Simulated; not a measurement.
# Ni2Rh, a composed functional: a self-consistent calculation at fixed positions

Program: an electronic-structure code (development build), plane waves with its own PAW datasets. The cell is a known structure type with other elements put in, then strained and with its atoms displaced. It was generated, and needn't be a real material.

## Input

Lengths are in Å, energies in eV and positions fractional. Keys for the starting density, mixing and convergence are left out.

```yaml
crystal:
  lattice:
    - [-0.002041, 2.992816, 0.00076]
    - [2.99486, -0.002041, 0.005193]
    - [1.489877, 1.494432, -3.748977]
  atoms:
    - { symbol: Ni, position: [0.323786, 0.323673, 0.357724] }
    - { symbol: Ni, position: [0.683592, 0.65, 0.718567] }
    - { symbol: Rh, position: [0.062076, 0.052862, 0.9732] }
kpoints:
  mp_grid: { grid: [6, 6, 5], shift: [0.0, 0.5, 0.0] }
magnetization:
  spin_polarized: false
scf:
  occupations: { method: fermi_dirac }
  lower_state_search: "off"
hamiltonian:
  pseudopotentials: { kind: paw }
  xc: { exchange: { b88: 0.87, slater: 0.13 }, correlation: lyp }
basis:
  ecutwfc: 420
```

## Result

- Free energy: -18060.2567 eV per cell, -6020.0856 eV per atom (its zero depends on the PAW datasets)
- Energy extrapolated to zero smearing: -18060.1785 eV per cell
- Valence electrons: 53
- k-points at the start of the run: 90
- Spin: not polarised

Electrons near each atom are the smooth valence density's integral over a sphere (radii in Å: Ni 1.38, Rh 1.40). The spheres may overlap, only waves up to 11 Å⁻¹ are summed, and the values aren't ionic charges.

| Atom | Electrons |
|---|---|
| Ni 1 | 18.15 |
| Ni 2 | 18.48 |
| Rh 3 | 16.79 |

Long-wave Fourier components of the smooth valence density, as its integral over the cell times exp(-iG·r), in electrons:

| h k l | d, Å | Re | Im |
|---|---|---|---|
| 0 0 1 | 3.752 | 0.06 | 5.10 |
| 0 1 0 | 2.785 | -4.11 | -4.42 |
| 1 0 0 | 2.780 | -1.92 | -3.57 |
| 1 0 1 | 2.779 | -6.42 | 2.16 |
| 0 1 1 | 2.778 | -4.50 | 0.65 |
| 1 -1 0 | 2.118 | 28.9 | -2.72 |
| 1 1 1 | 2.115 | 27.4 | -7.68 |
| 0 1 -1 | 1.923 | 24.6 | 3.39 |
| 1 0 -1 | 1.920 | 25.0 | 1.05 |
| 1 0 2 | 1.919 | 23.4 | -9.75 |
| 0 1 2 | 1.917 | 24.6 | -7.68 |
| 0 0 2 | 1.876 | -5.65 | 7.92 |
| 1 -1 1 | 1.846 | -0.20 | 2.80 |
| 1 1 0 | 1.845 | -6.39 | -4.49 |

This state isn't known to be the ground state.
